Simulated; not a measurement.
# BaS2Cu2, PBE: a self-consistent calculation at fixed positions

Program: an electronic-structure code (development build), plane waves with its own PAW datasets. The cell is a known structure type with other elements put in, then strained and with its atoms displaced. It was generated, and needn't be a real material.

## Input

Lengths are in Å, energies in eV and positions fractional. Keys for the starting density, mixing and convergence are left out.

```yaml
crystal:
  lattice:
    - [-0.061592, 3.86881, 0.035281]
    - [3.865548, -0.061592, 0.011394]
    - [1.883385, 1.846035, -6.450832]
  atoms:
    - { symbol: Ba, position: [0.024691, 0.048238, 0.001694] }
    - { symbol: S, position: [0.366427, 0.297558, 0.249489] }
    - { symbol: S, position: [0.631312, 0.652433, 0.684914] }
    - { symbol: Cu, position: [0.781184, 0.221663, 0.488772] }
    - { symbol: Cu, position: [0.256441, 0.720086, 0.503178] }
kpoints:
  mp_grid: { grid: [5, 5, 3], shift: [0.5, 0.5, 0.5] }
magnetization:
  spin_polarized: false
scf:
  occupations: { method: fermi_dirac, width: 0.0561 }
  lower_state_search: "off"
hamiltonian:
  pseudopotentials: { kind: paw }
  xc: pbe
basis:
  ecutwfc: 420
```

## Result

- Free energy: -21008.1714 eV per cell, -4201.6343 eV per atom (its zero depends on the PAW datasets)
- Energy extrapolated to zero smearing: -21008.1714 eV per cell
- Valence electrons: 60
- k-points at the start of the run: 38
- Spin: not polarised

Electrons near each atom are the smooth valence density's integral over a sphere (radii in Å: Ba 1.40, S 1.32, Cu 1.40). The spheres may overlap, only waves up to 11 Å⁻¹ are summed, and the values aren't ionic charges.

| Atom | Electrons |
|---|---|
| Ba 1 | 7.43 |
| S 2 | 5.47 |
| S 3 | 5.59 |
| Cu 4 | 18.73 |
| Cu 5 | 18.82 |

Long-wave Fourier components of the smooth valence density, as its integral over the cell times exp(-iG·r), in electrons:

| h k l | d, Å | Re | Im |
|---|---|---|---|
| 0 0 1 | 6.473 | -29.9 | -1.41 |
| 1 0 0 | 3.724 | 2.28 | -1.10 |
| 0 1 0 | 3.709 | 1.26 | -2.01 |
| 0 1 1 | 3.696 | -2.04 | -3.76 |
| 1 0 1 | 3.687 | -0.51 | -1.57 |
| 0 0 2 | 3.237 | 28.7 | -0.87 |
| 1 0 -1 | 2.906 | 3.85 | -0.83 |
| 0 1 -1 | 2.888 | 9.21 | -0.94 |
| 0 1 2 | 2.870 | 8.39 | 1.54 |
| 1 0 2 | 2.854 | 6.60 | 1.28 |
| 1 -1 0 | 2.778 | -19.4 | 8.11 |
| 1 1 1 | 2.691 | -21.2 | -2.13 |
| 1 -1 -1 | 2.561 | 28.1 | -8.34 |
| 1 -1 1 | 2.545 | 26.5 | -7.11 |

This state isn't known to be the ground state.
